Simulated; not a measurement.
# Sn2Er2Au2Pd, PBE: a self-consistent calculation at fixed positions

Program: an electronic-structure code (development build), plane waves with its own PAW datasets. The cell is a crystal's, with a point defect. It was generated, and needn't be a real material.

## Input

Lengths are in Å, energies in eV and positions fractional. Keys for the starting density, mixing and convergence are left out.

```yaml
crystal:
  lattice:
    - [-3.413205, -0.003491, 3.419884]
    - [3.429761, -0.016331, 3.436439]
    - [-0.01284, 6.795794, -0.019822]
  atoms:
    - { symbol: Sn, position: [0.970794, 0.040466, 0.978773] }
    - { symbol: Sn, position: [0.499137, 0.516154, 0.489232] }
    - { symbol: Er, position: [0.001651, 0.003189, 0.471927] }
    - { symbol: Er, position: [0.50749, 0.428987, 0.943081] }
    - { symbol: Au, position: [0.991268, 0.49753, 0.225171] }
    - { symbol: Au, position: [0.474553, 0.967098, 0.771492] }
    - { symbol: Pd, position: [0.985337, 0.521781, 0.770574] }
kpoints:
  mp_grid: { grid: [4, 4, 3], shift: [0.0, 0.5, 0.0] }
magnetization:
  spin_polarized: false
scf:
  occupations: { method: fermi_dirac }
  lower_state_search: "off"
hamiltonian:
  pseudopotentials: { kind: paw }
  xc: pbe
basis:
  ecutwfc: 420
```

## Result

- Free energy: -69495.7522 eV per cell, -9927.9646 eV per atom (its zero depends on the PAW datasets)
- Energy extrapolated to zero smearing: -69495.1607 eV per cell
- Valence electrons: 128
- k-points at the start of the run: 24
- Spin: not polarised

Electrons near each atom are the smooth valence density's integral over a sphere (radii in Å: Sn 1.40, Er 1.40, Au 1.40, Pd 1.40). The spheres may overlap, only waves up to 11 Å⁻¹ are summed, and the values aren't ionic charges.

| Atom | Electrons |
|---|---|
| Sn 1 | 12.37 |
| Sn 2 | 12.22 |
| Er 3 | 19.97 |
| Er 4 | 20.30 |
| Au 5 | 17.90 |
| Au 6 | 18.04 |
| Pd 7 | 17.38 |

Long-wave Fourier components of the smooth valence density, as its integral over the cell times exp(-iG·r), in electrons:

| h k l | d, Å | Re | Im |
|---|---|---|---|
| 0 0 1 | 6.796 | 6.09 | 20.7 |
| 0 1 0 | 4.855 | -13.9 | -4.92 |
| 1 0 0 | 4.832 | 15.0 | 2.40 |
| 0 1 -1 | 3.963 | -11.5 | -17.3 |
| 1 0 -1 | 3.941 | -11.9 | 23.9 |
| 0 1 1 | 3.938 | -15.5 | -1.55 |
| 1 0 1 | 3.935 | -9.48 | -18.3 |
| 1 1 0 | 3.428 | 10.3 | -0.89 |
| 1 -1 0 | 3.421 | 8.21 | -5.33 |
| 0 0 2 | 3.398 | 6.96 | 22.1 |
| 1 1 -1 | 3.068 | -7.50 | 13.7 |
| 1 -1 1 | 3.061 | -4.34 | -13.5 |
| 1 1 1 | 3.054 | -5.88 | -2.93 |
| 1 -1 -1 | 3.051 | -11.8 | 4.64 |

This state isn't known to be the ground state.
